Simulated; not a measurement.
# Dy2Cl4, r2SCAN: a self-consistent calculation at fixed positions

Program: an electronic-structure code (development build), plane waves with its own PAW datasets. The cell is a known structure type with other elements put in, at an estimated volume. It was generated, and needn't be a real material.

## Input

Lengths are in Å, energies in eV and positions fractional. Keys for the starting density, mixing and convergence are left out.

```yaml
crystal:
  lattice:
    - [3.31875569, 3.31875569, 0.0]
    - [-3.31875569, 3.31875569, 0.0]
    - [0.0, 0.0, 6.63751139]
  atoms:
    - { symbol: Dy, position: [0.0, 0.0, 0.0], spin: 4.0 }
    - { symbol: Dy, position: [0.5, 0.5, 0.5], spin: 4.0 }
    - { symbol: Cl, position: [0.5, 0.0, 0.25] }
    - { symbol: Cl, position: [0.0, 0.5, 0.75] }
    - { symbol: Cl, position: [0.5, 0.0, 0.75] }
    - { symbol: Cl, position: [0.0, 0.5, 0.25] }
kpoints:
  mp_grid: { grid: [4, 4, 3], shift: [0.5, 0.5, 0.5] }
magnetization:
  spin_polarized: true
scf:
  occupations: { method: fermi_dirac }
hamiltonian:
  pseudopotentials: { kind: paw }
  xc: r2scan
basis:
  ecutwfc: 500
```

## Result

- Free energy: -25585.4711 eV per cell, -4264.2452 eV per atom (its zero depends on the PAW datasets)
- Energy extrapolated to zero smearing: -25585.4042 eV per cell
- Valence electrons: 68
- k-points at the start of the run: 24 (the crystal's symmetry wasn't imposed)
- Spin: collinear
- Total spin moment of the cell: about 8.4 μB

Electrons near each atom are the smooth valence density's integral over a sphere (radii in Å: Dy 1.40, Cl 1.28). The spheres may overlap, only waves up to 11 Å⁻¹ are summed, and the values aren't ionic charges. The spin moments are the program's own, from other spheres that don't overlap.

| Atom | Electrons | Spin moment, μB |
|---|---|---|
| Dy 1 | 17.86 | 4.14 |
| Dy 2 | 17.86 | 4.14 |
| Cl 3 | 6.32 | -0.01 |
| Cl 4 | 6.32 | -0.01 |
| Cl 5 | 6.32 | -0.01 |
| Cl 6 | 6.32 | -0.01 |

Long-wave Fourier components of the smooth valence density, as the integral over the cell of the density times exp(-iG·r), in electrons:

| h k l | d, Å | Re | Im |
|---|---|---|---|
| 0 1 1 | 3.832 | 29.4 | 0.00 |
| 0 1 -1 | 3.832 | 29.4 | 0.00 |
| 1 0 1 | 3.832 | 29.4 | 0.00 |
| 1 0 -1 | 3.832 | 29.4 | 0.00 |
| 0 0 2 | 3.319 | 11.1 | 0.00 |
| 1 -1 0 | 3.319 | 11.1 | 0.00 |
| 1 1 0 | 3.319 | 11.1 | 0.00 |
| 1 1 2 | 2.347 | 30.0 | 0.00 |
| 1 1 -2 | 2.347 | 30.0 | 0.00 |
| 1 -1 2 | 2.347 | 30.0 | 0.00 |
| 1 -1 -2 | 2.347 | 30.0 | 0.00 |
| 0 2 0 | 2.347 | 30.0 | 0.00 |
| 2 0 0 | 2.347 | 30.0 | 0.00 |
| 0 1 3 | 2.001 | 17.6 | 0.00 |

This state isn't known to be the ground state. An open f shell has many self-consistent states, and a run often ends in a higher one.
